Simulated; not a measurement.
# Br6C2H2, revPBE: a self-consistent calculation at fixed positions

Program: an electronic-structure code (development build), plane waves with its own PAW datasets. The cell is a crystal's, with a point defect. It was generated, and needn't be a real material.

## Input

Lengths are in Å, energies in eV and positions fractional. Keys for the starting density, mixing and convergence are left out.

```yaml
crystal:
  lattice:
    - [6.242106, -0.156494, -0.037407]
    - [-3.256581, 5.670886, 0.048275]
    - [-0.04238, 0.038686, 6.762711]
  atoms:
    - { symbol: Br, position: [0.672841, 0.645001, 0.982119] }
    - { symbol: C, position: [0.072127, 0.69389, 0.50551] }
    - { symbol: Br, position: [0.355365, 0.028366, 0.002209] }
    - { symbol: Br, position: [0.302944, 0.350204, 0.506039] }
    - { symbol: Br, position: [0.938216, 0.299528, 0.003512] }
    - { symbol: Br, position: [0.651728, 0.939446, 0.491084] }
    - { symbol: C, position: [0.670146, 0.336759, 0.087052] }
    - { symbol: Br, position: [0.313833, 0.676972, 0.565279] }
    - { symbol: H, position: [0.640515, 0.303692, 0.213795] }
    - { symbol: H, position: [0.330203, 0.670994, 0.733074] }
kpoints:
  mp_grid: { grid: [4, 3, 3], shift: [0.5, 0.0, 0.0] }
magnetization:
  spin_polarized: false
scf:
  occupations: { method: cold, width: 0.0751 }
  lower_state_search: "off"
hamiltonian:
  pseudopotentials: { kind: paw }
  xc: revpbe
basis:
  ecutwfc: 420
```

## Result

- Free energy: -17244.2143 eV per cell, -1724.4214 eV per atom (its zero depends on the PAW datasets)
- Energy extrapolated to zero smearing: -17244.2143 eV per cell
- Valence electrons: 52
- k-points at the start of the run: 18
- Spin: not polarised

Electrons near each atom are the smooth valence density's integral over a sphere (radii in Å: Br 1.40, C 1.06, H 0.66). The spheres may overlap, only waves up to 11 Å⁻¹ are summed, and the values aren't ionic charges.

| Atom | Electrons |
|---|---|
| Br 1 | 6.01 |
| C 2 | 3.83 |
| Br 3 | 6.10 |
| Br 4 | 6.32 |
| Br 5 | 6.20 |
| Br 6 | 6.53 |
| C 7 | 4.10 |
| Br 8 | 8.11 |
| H 9 | 1.20 |
| H 10 | 1.07 |

Long-wave Fourier components of the smooth valence density, as its integral over the cell times exp(-iG·r), in electrons:

| h k l | d, Å | Re | Im |
|---|---|---|---|
| 0 0 1 | 6.762 | -0.07 | 0.85 |
| 0 1 0 | 5.587 | -3.74 | 0.88 |
| 1 -1 0 | 5.563 | -5.15 | 3.56 |
| 1 0 0 | 5.335 | -6.78 | -1.58 |
| 1 -1 -1 | 4.330 | 3.12 | -10.4 |
| 0 1 1 | 4.330 | -4.03 | -9.24 |
| 0 1 -1 | 4.285 | 4.77 | -7.60 |
| 1 -1 1 | 4.263 | -3.73 | -9.60 |
| 1 0 -1 | 4.199 | -3.32 | 9.80 |
| 1 0 1 | 4.178 | 4.53 | 9.89 |
| 0 0 2 | 3.381 | 21.5 | -4.77 |
| 1 -2 0 | 3.269 | -1.82 | 0.15 |
| 1 1 0 | 3.131 | -1.09 | -0.90 |
| 2 -1 0 | 3.118 | -3.05 | 1.91 |

This state isn't known to be the ground state.
